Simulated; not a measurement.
# Pb4S4, PBE: a self-consistent calculation at fixed positions

Program: an electronic-structure code (development build), plane waves with its own PAW datasets. The cell is strained, with displaced atoms. It was generated, and needn't be a real material.

## Input

Lengths are in Å, energies in eV and positions fractional. Keys for the starting density, mixing and convergence are left out.

```yaml
crystal:
  lattice:
    - [-2.829638, 5.95786, 2.93395]
    - [2.911309, -2.96315, 5.918011]
    - [2.89906, 3.001093, 0.025096]
  atoms:
    - { symbol: Pb, position: [0.999406, 0.006703, 0.989316] }
    - { symbol: Pb, position: [0.00019, 0.492232, 0.477222] }
    - { symbol: Pb, position: [0.498165, 0.749115, 0.750665] }
    - { symbol: Pb, position: [0.498749, 0.251667, 0.250956] }
    - { symbol: S, position: [0.244334, 0.375978, 0.871397] }
    - { symbol: S, position: [0.243844, 0.868861, 0.38181] }
    - { symbol: S, position: [0.753099, 0.127451, 0.63753] }
    - { symbol: S, position: [0.745857, 0.620762, 0.116608] }
kpoints:
  mp_grid: { grid: [3, 3, 5], shift: [0.5, 0.5, 0.5] }
magnetization:
  spin_polarized: false
scf:
  occupations: { method: fermi_dirac, width: 0.0308 }
  lower_state_search: "off"
hamiltonian:
  pseudopotentials: { kind: paw }
  xc: pbe
basis:
  ecutwfc: 420
```

## Result

- Free energy: -51237.9945 eV per cell, -6404.7493 eV per atom (its zero depends on the PAW datasets)
- Energy extrapolated to zero smearing: -51237.9944 eV per cell
- Valence electrons: 80
- k-points at the start of the run: 23
- Spin: not polarised

Electrons near each atom are the smooth valence density's integral over a sphere (radii in Å: Pb 1.40, S 1.32). The spheres may overlap, only waves up to 11 Å⁻¹ are summed, and the values aren't ionic charges.

| Atom | Electrons |
|---|---|
| Pb 1 | 11.89 |
| Pb 2 | 11.90 |
| Pb 3 | 11.88 |
| Pb 4 | 11.88 |
| S 5 | 5.29 |
| S 6 | 5.27 |
| S 7 | 5.28 |
| S 8 | 5.26 |

Long-wave Fourier components of the smooth valence density, as its integral over the cell times exp(-iG·r), in electrons:

| h k l | d, Å | Re | Im |
|---|---|---|---|
| 0 1 0 | 7.126 | -0.52 | -1.07 |
| 1 0 0 | 6.732 | 0.36 | -0.19 |
| 1 -1 0 | 5.368 | 0.00 | 1.18 |
| 1 1 0 | 4.526 | 0.60 | -1.00 |
| 1 0 1 | 4.024 | -0.20 | 0.01 |
| 0 0 1 | 3.944 | 0.23 | -0.19 |
| 1 -1 1 | 3.588 | -0.27 | 1.66 |
| 0 2 0 | 3.563 | -0.21 | 0.19 |
| 0 1 1 | 3.520 | -0.06 | 1.93 |
| 1 1 1 | 3.425 | 20.6 | 1.62 |
| 1 -2 0 | 3.396 | 20.5 | 0.17 |
| 0 1 -1 | 3.385 | 20.5 | -1.93 |
| 2 0 0 | 3.366 | 20.5 | -0.14 |
| 2 -1 0 | 3.264 | -0.11 | 1.01 |

This state isn't known to be the ground state.
